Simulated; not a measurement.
# Ca10Hg6, a composed functional: a self-consistent calculation at fixed positions

Program: an electronic-structure code (development build), plane waves with its own PAW datasets. The cell is a slab in vacuum. It was generated, and needn't be a real material.

## Input

Lengths are in Å, energies in eV and positions fractional. Keys for the starting density, mixing and convergence are left out.

```yaml
crystal:
  lattice:
    - [9.34818, 0.0, 0.0]
    - [-3.530274, 7.351341, 0.0]
    - [0.0, 0.0, 17.289804]
  atoms:
    - { symbol: Ca, position: [0.008192, 0.666765, 0.252533] }
    - { symbol: Ca, position: [0.067164, 0.193043, 0.32073] }
    - { symbol: Ca, position: [0.841897, 0.243918, 0.103081] }
    - { symbol: Ca, position: [0.741327, 0.681729, 0.033561] }
    - { symbol: Ca, position: [0.684972, 0.164368, 0.327796] }
    - { symbol: Ca, position: [0.751422, 0.736013, 0.390676] }
    - { symbol: Ca, position: [0.512555, 0.428339, 0.191944] }
    - { symbol: Ca, position: [0.430105, 0.887924, 0.129227] }
    - { symbol: Ca, position: [0.144057, 0.078932, 0.111175] }
    - { symbol: Ca, position: [0.371497, 0.696075, 0.327588] }
    - { symbol: Hg, position: [0.759805, 0.870838, 0.224921] }
    - { symbol: Hg, position: [0.500441, 0.232285, 0.008872] }
    - { symbol: Hg, position: [0.302565, 0.020513, 0.265683] }
    - { symbol: Hg, position: [0.195085, 0.456343, 0.163235] }
    - { symbol: Hg, position: [0.431385, 0.342703, 0.373562] }
    - { symbol: Hg, position: [0.067438, 0.651612, 0.066575] }
kpoints:
  mp_grid: { grid: [2, 3, 1], shift: [0.0, 0.5, 0.0] }
magnetization:
  spin_polarized: false
scf:
  occupations: { method: fermi_dirac }
  lower_state_search: "off"
hamiltonian:
  pseudopotentials: { kind: paw }
  xc: { exchange: r2scan, correlation: pbe }
basis:
  ecutwfc: 500
```

## Result

- Free energy: -101172.2526 eV per cell, -6323.2658 eV per atom (its zero depends on the PAW datasets)
- Energy extrapolated to zero smearing: -101172.0087 eV per cell
- Valence electrons: 220
- k-points at the start of the run: 4
- Spin: not polarised

Electrons near each atom are the smooth valence density's integral over a sphere (radii in Å: Ca 1.40, Hg 1.40). The spheres may overlap, only waves up to 11 Å⁻¹ are summed, and the values aren't ionic charges.

| Atom | Electrons |
|---|---|
| Ca 1 | 8.33 |
| Ca 2 | 8.30 |
| Ca 3 | 8.29 |
| Ca 4 | 8.25 |
| Ca 5 | 8.29 |
| Ca 6 | 8.30 |
| Ca 7 | 8.33 |
| Ca 8 | 8.33 |
| Ca 9 | 8.34 |
| Ca 10 | 8.33 |
| Hg 11 | 18.59 |
| Hg 12 | 18.52 |
| Hg 13 | 18.68 |
| Hg 14 | 18.66 |
| Hg 15 | 18.58 |
| Hg 16 | 18.60 |

Long-wave Fourier components of the smooth valence density, as its integral over the cell times exp(-iG·r), in electrons:

| h k l | d, Å | Re | Im |
|---|---|---|---|
| 0 0 1 | 17.290 | 49.2 | -151 |
| 0 0 2 | 8.645 | -32.5 | -21.4 |
| 1 0 0 | 8.427 | -16.9 | -19.5 |
| 1 0 1 | 7.575 | -6.91 | 0.58 |
| 1 0 -1 | 7.575 | 31.9 | -10.9 |
| 0 1 0 | 7.351 | -2.79 | -7.08 |
| 1 -1 0 | 7.330 | 12.1 | -21.9 |
| 0 1 1 | 6.765 | -5.17 | -2.71 |
| 0 1 -1 | 6.765 | -7.93 | 7.68 |
| 1 -1 1 | 6.749 | -22.5 | -26.7 |
| 1 -1 -1 | 6.749 | -24.3 | -2.00 |
| 1 0 2 | 6.034 | -14.5 | -16.7 |
| 1 0 -2 | 6.034 | 5.81 | 43.8 |
| 0 0 3 | 5.763 | 29.2 | -16.4 |

This state isn't known to be the ground state.
